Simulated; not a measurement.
# Sc2Cd6, a composed functional: a self-consistent calculation at fixed positions

Program: an electronic-structure code (development build), plane waves with its own PAW datasets. The cell is strained, with displaced atoms. It was generated, and needn't be a real material.

## Input

Lengths are in Å, energies in eV and positions fractional. Keys for the starting density, mixing and convergence are left out.

```yaml
crystal:
  lattice:
    - [3.260447, 5.673296, -0.013835]
    - [-3.194559, 5.635255, 0.004196]
    - [-0.013824, -0.004266, 5.008899]
  atoms:
    - { symbol: Sc, position: [0.30596, 0.342081, 0.269928] }
    - { symbol: Sc, position: [0.662642, 0.670797, 0.757484] }
    - { symbol: Cd, position: [0.840593, 0.821232, 0.233944] }
    - { symbol: Cd, position: [0.160578, 0.672844, 0.744681] }
    - { symbol: Cd, position: [0.345821, 0.828228, 0.254609] }
    - { symbol: Cd, position: [0.191365, 0.16971, 0.758275] }
    - { symbol: Cd, position: [0.811675, 0.343346, 0.248523] }
    - { symbol: Cd, position: [0.673681, 0.176451, 0.745655] }
kpoints:
  mp_grid: { grid: [3, 3, 4], shift: [0.5, 0.0, 0.0] }
magnetization:
  spin_polarized: false
scf:
  occupations: { method: gaussian, width: 0.0178 }
  lower_state_search: "off"
hamiltonian:
  pseudopotentials: { kind: paw }
  xc: { exchange: r2scan, correlation: pbesol }
basis:
  ecutwfc: 500
```

## Result

- Free energy: -53950.8959 eV per cell, -6743.8620 eV per atom (its zero depends on the PAW datasets)
- Energy extrapolated to zero smearing: -53950.8947 eV per cell
- Valence electrons: 142
- k-points at the start of the run: 19
- Spin: not polarised

Electrons near each atom are the smooth valence density's integral over a sphere (radii in Å: Sc 1.40, Cd 1.40). The spheres may overlap, only waves up to 11 Å⁻¹ are summed, and the values aren't ionic charges.

| Atom | Electrons |
|---|---|
| Sc 1 | 9.35 |
| Sc 2 | 9.35 |
| Cd 3 | 18.77 |
| Cd 4 | 18.76 |
| Cd 5 | 18.76 |
| Cd 6 | 18.78 |
| Cd 7 | 18.76 |
| Cd 8 | 18.74 |

Long-wave Fourier components of the smooth valence density, as its integral over the cell times exp(-iG·r), in electrons:

| h k l | d, Å | Re | Im |
|---|---|---|---|
| 1 1 0 | 5.654 | 6.64 | 0.16 |
| 1 0 0 | 5.634 | 5.95 | 0.13 |
| 0 1 0 | 5.578 | 5.07 | 1.51 |
| 0 0 1 | 5.009 | 0.55 | 0.13 |
| 1 0 -1 | 3.754 | -13.4 | 2.38 |
| 1 1 -1 | 3.752 | 13.4 | -0.78 |
| 1 1 1 | 3.746 | -16.6 | -0.95 |
| 0 1 1 | 3.734 | 16.6 | 3.43 |
| 1 0 1 | 3.733 | 16.4 | 2.23 |
| 0 1 -1 | 3.719 | -14.3 | -1.02 |
| 2 1 0 | 3.272 | -14.8 | 14.3 |
| 1 2 0 | 3.239 | -15.0 | -0.70 |
| 1 -1 0 | 3.227 | -15.2 | -4.37 |
| 2 2 0 | 2.827 | -35.2 | 1.56 |

This state isn't known to be the ground state.
